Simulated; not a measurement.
# K2PtBr6, PBE: a self-consistent calculation at fixed positions

Program: an electronic-structure code (development build), plane waves with its own PAW datasets. The cell is a known structure type with other elements put in, then strained and with its atoms displaced. It was generated, and needn't be a real material.

## Input

Lengths are in Å, energies in eV and positions fractional. Keys for the starting density, mixing and convergence are left out.

```yaml
crystal:
  lattice:
    - [-0.415367, 5.082195, 5.168901]
    - [4.976281, -0.264732, 5.018266]
    - [4.983729, 4.939007, -0.272179]
  atoms:
    - { symbol: K, position: [0.255982, 0.245702, 0.254401] }
    - { symbol: K, position: [0.73982, 0.761068, 0.742403] }
    - { symbol: Pt, position: [0.997141, 0.007542, 0.002393] }
    - { symbol: Br, position: [0.750276, 0.229056, 0.255976] }
    - { symbol: Br, position: [0.249235, 0.759552, 0.221887] }
    - { symbol: Br, position: [0.23737, 0.761452, 0.753543] }
    - { symbol: Br, position: [0.767162, 0.236368, 0.759105] }
    - { symbol: Br, position: [0.239098, 0.248256, 0.754314] }
    - { symbol: Br, position: [0.760555, 0.763636, 0.243576] }
kpoints:
  mp_grid: { grid: [3, 3, 3], shift: [0.0, 0.5, 0.0] }
magnetization:
  spin_polarized: false
scf:
  occupations: { method: fermi_dirac }
  lower_state_search: "off"
hamiltonian:
  pseudopotentials: { kind: paw }
  xc: pbe
basis:
  ecutwfc: 420
```

## Result

- Free energy: -32306.3749 eV per cell, -3589.5972 eV per atom (its zero depends on the PAW datasets)
- Energy extrapolated to zero smearing: -32306.3732 eV per cell
- Valence electrons: 78
- k-points at the start of the run: 14
- Spin: not polarised

Electrons near each atom are the smooth valence density's integral over a sphere (radii in Å: K 1.40, Pt 1.40, Br 1.40). The spheres may overlap, only waves up to 11 Å⁻¹ are summed, and the values aren't ionic charges.

| Atom | Electrons |
|---|---|
| K 1 | 7.79 |
| K 2 | 7.79 |
| Pt 3 | 17.01 |
| Br 4 | 6.09 |
| Br 5 | 6.12 |
| Br 6 | 6.05 |
| Br 7 | 6.13 |
| Br 8 | 6.06 |
| Br 9 | 6.07 |

Long-wave Fourier components of the smooth valence density, as its integral over the cell times exp(-iG·r), in electrons:

| h k l | d, Å | Re | Im |
|---|---|---|---|
| 1 0 0 | 6.256 | 16.9 | 0.24 |
| 0 0 1 | 6.027 | 16.7 | -0.14 |
| 0 1 0 | 6.024 | 18.8 | -0.71 |
| 1 1 1 | 5.621 | 18.4 | -0.64 |
| 1 1 0 | 5.215 | 11.2 | 0.36 |
| 0 1 1 | 5.162 | 11.1 | -0.34 |
| 1 0 1 | 5.130 | 11.2 | -0.19 |
| 1 0 -1 | 3.830 | 16.6 | -0.94 |
| 1 -1 0 | 3.794 | 16.6 | 2.00 |
| 0 1 -1 | 3.710 | 16.4 | 0.38 |
| 2 1 1 | 3.606 | 16.3 | 0.87 |
| 1 2 1 | 3.526 | 16.2 | -1.12 |
| 1 1 2 | 3.501 | 16.1 | -1.40 |
| 1 -1 -1 | 3.253 | 11.7 | 0.88 |

This state isn't known to be the ground state.
